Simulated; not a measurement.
# P4Ir4Ba2, r2SCAN: a self-consistent calculation at fixed positions

Program: an electronic-structure code (development build), plane waves with its own PAW datasets. The cell is a slab in vacuum. It was generated, and needn't be a real material.

## Input

Lengths are in Å, energies in eV and positions fractional. Keys for the starting density, mixing and convergence are left out.

```yaml
crystal:
  lattice:
    - [7.236954, 0.0, 0.0]
    - [-0.99064, -3.814827, 0.0]
    - [0.0, 0.0, 18.648427]
  atoms:
    - { symbol: P, position: [0.302747, 0.663019, 0.010862] }
    - { symbol: P, position: [0.467379, 0.731508, 0.211324] }
    - { symbol: P, position: [0.761435, 0.383864, 0.071618] }
    - { symbol: P, position: [0.923427, 0.450574, 0.26884] }
    - { symbol: Ir, position: [0.573371, 0.787066, 0.091783], spin: 1.0 }
    - { symbol: Ir, position: [0.738591, 0.868919, 0.290141], spin: 1.0 }
    - { symbol: Ir, position: [0.65495, 0.321317, 0.187977], spin: 1.0 }
    - { symbol: Ir, position: [0.819529, 0.413135, 0.393086], spin: 1.0 }
    - { symbol: Ba, position: [0.114913, 0.052144, 0.141967] }
    - { symbol: Ba, position: [0.281329, 0.128155, 0.342599] }
kpoints:
  mp_grid: { grid: [3, 5, 1], shift: [0.5, 0.0, 0.0] }
magnetization:
  spin_polarized: true
scf:
  occupations: { method: fermi_dirac, width: 0.0218 }
hamiltonian:
  pseudopotentials: { kind: paw }
  xc: r2scan
basis:
  ecutwfc: 500
```

## Result

- Free energy: -62761.9859 eV per cell, -6276.1986 eV per atom (its zero depends on the PAW datasets)
- Energy extrapolated to zero smearing: -62761.9808 eV per cell
- Valence electrons: 108
- k-points at the start of the run: 8
- Spin: collinear
- Total spin moment of the cell: about 0.4 μB

Electrons near each atom are the smooth valence density's integral over a sphere (radii in Å: P 1.39, Ir 1.40, Ba 1.40). The spheres may overlap, only waves up to 11 Å⁻¹ are summed, and the values aren't ionic charges. The spin moments are the program's own, from other spheres that don't overlap.

| Atom | Electrons | Spin moment, μB |
|---|---|---|
| P 1 | 4.12 | 0.16 |
| P 2 | 5.03 | 0.00 |
| P 3 | 4.74 | -0.01 |
| P 4 | 4.93 | 0.00 |
| Ir 5 | 16.11 | 0.06 |
| Ir 6 | 16.06 | 0.00 |
| Ir 7 | 16.31 | 0.00 |
| Ir 8 | 15.73 | 0.01 |
| Ba 9 | 7.36 | 0.01 |
| Ba 10 | 7.31 | 0.00 |

Long-wave Fourier components of the smooth valence density, as its integral over the cell times exp(-iG·r), in electrons:

| h k l | d, Å | Re | Im |
|---|---|---|---|
| 0 0 1 | 18.648 | 13.8 | -78.8 |
| 0 0 2 | 9.324 | -21.7 | -8.13 |
| 1 0 0 | 7.005 | -13.9 | 37.2 |
| 1 0 1 | 6.557 | 13.4 | 5.24 |
| 1 0 -1 | 6.557 | -48.2 | -13.3 |
| 0 0 3 | 6.216 | 4.90 | -14.0 |
| 1 0 2 | 5.600 | -1.06 | 5.08 |
| 1 0 -2 | 5.600 | 3.55 | -33.2 |
| 0 0 4 | 4.662 | -16.4 | -6.81 |
| 1 0 3 | 4.649 | 9.35 | 1.32 |
| 1 0 -3 | 4.649 | 5.81 | -1.64 |
| 1 0 4 | 3.881 | -0.90 | 0.21 |
| 1 0 -4 | 3.881 | -0.97 | -6.45 |
| 0 1 0 | 3.815 | -2.80 | 0.78 |

This state isn't known to be the ground state.
